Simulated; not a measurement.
# Rh4Lu2Si4, PBE: a self-consistent calculation at fixed positions

Program: an electronic-structure code (development build), plane waves with its own PAW datasets. The cell is strained, with displaced atoms. It was generated, and needn't be a real material.

## Input

Lengths are in Å, energies in eV and positions fractional. Keys for the starting density, mixing and convergence are left out.

```yaml
crystal:
  lattice:
    - [-2.011061, 1.927798, 4.895572]
    - [3.993178, -0.004314, -0.009982]
    - [-0.008628, 7.951818, -0.101015]
  atoms:
    - { symbol: Rh, position: [0.494331, 0.251078, 0.637298] }
    - { symbol: Rh, position: [0.513129, 0.240698, 0.137258] }
    - { symbol: Rh, position: [0.493414, 0.749303, 0.894669] }
    - { symbol: Rh, position: [0.502686, 0.769223, 0.376622] }
    - { symbol: Lu, position: [0.027906, 0.001614, 0.996415] }
    - { symbol: Lu, position: [0.017707, 0.012796, 0.492803] }
    - { symbol: Si, position: [0.703522, 0.313586, 0.318063] }
    - { symbol: Si, position: [0.727453, 0.359159, 0.830879] }
    - { symbol: Si, position: [0.255845, 0.645079, 0.188634] }
    - { symbol: Si, position: [0.298207, 0.646523, 0.676328] }
kpoints:
  mp_grid: { grid: [4, 5, 3], shift: [0.0, 0.5, 0.5] }
magnetization:
  spin_polarized: false
scf:
  occupations: { method: fermi_dirac }
  lower_state_search: "off"
hamiltonian:
  pseudopotentials: { kind: paw }
  xc: pbe
basis:
  ecutwfc: 420
```

## Result

- Free energy: -57627.0731 eV per cell, -5762.7073 eV per atom (its zero depends on the PAW datasets)
- Energy extrapolated to zero smearing: -57626.9912 eV per cell
- Valence electrons: 134
- k-points at the start of the run: 31
- Spin: not polarised

Electrons near each atom are the smooth valence density's integral over a sphere (radii in Å: Rh 1.40, Lu 1.40, Si 1.40). The spheres may overlap, only waves up to 11 Å⁻¹ are summed, and the values aren't ionic charges.

| Atom | Electrons |
|---|---|
| Rh 1 | 16.89 |
| Rh 2 | 17.04 |
| Rh 3 | 16.87 |
| Rh 4 | 17.04 |
| Lu 5 | 22.85 |
| Lu 6 | 22.81 |
| Si 7 | 4.96 |
| Si 8 | 4.10 |
| Si 9 | 4.20 |
| Si 10 | 4.36 |

Long-wave Fourier components of the smooth valence density, as its integral over the cell times exp(-iG·r), in electrons:

| h k l | d, Å | Re | Im |
|---|---|---|---|
| 0 0 1 | 7.436 | 1.21 | -2.09 |
| 1 0 1 | 4.995 | 0.87 | -0.08 |
| 1 0 0 | 4.915 | -16.5 | -5.77 |
| 0 0 2 | 3.718 | 33.2 | 2.72 |
| 1 -1 0 | 3.706 | 30.0 | -3.54 |
| 0 1 0 | 3.693 | 36.3 | -1.99 |
| 1 0 2 | 3.653 | 34.8 | -2.91 |
| 1 0 -1 | 3.560 | -2.18 | -1.02 |
| 1 -1 1 | 3.510 | -0.18 | 0.56 |
| 0 1 1 | 3.498 | 0.02 | -0.16 |
| 1 -1 -1 | 3.153 | -2.04 | -3.85 |
| 0 1 -1 | 3.145 | -1.27 | 4.26 |
| 1 -1 2 | 2.820 | -3.57 | 4.14 |
| 0 1 2 | 2.814 | -3.64 | 7.37 |

This state isn't known to be the ground state.
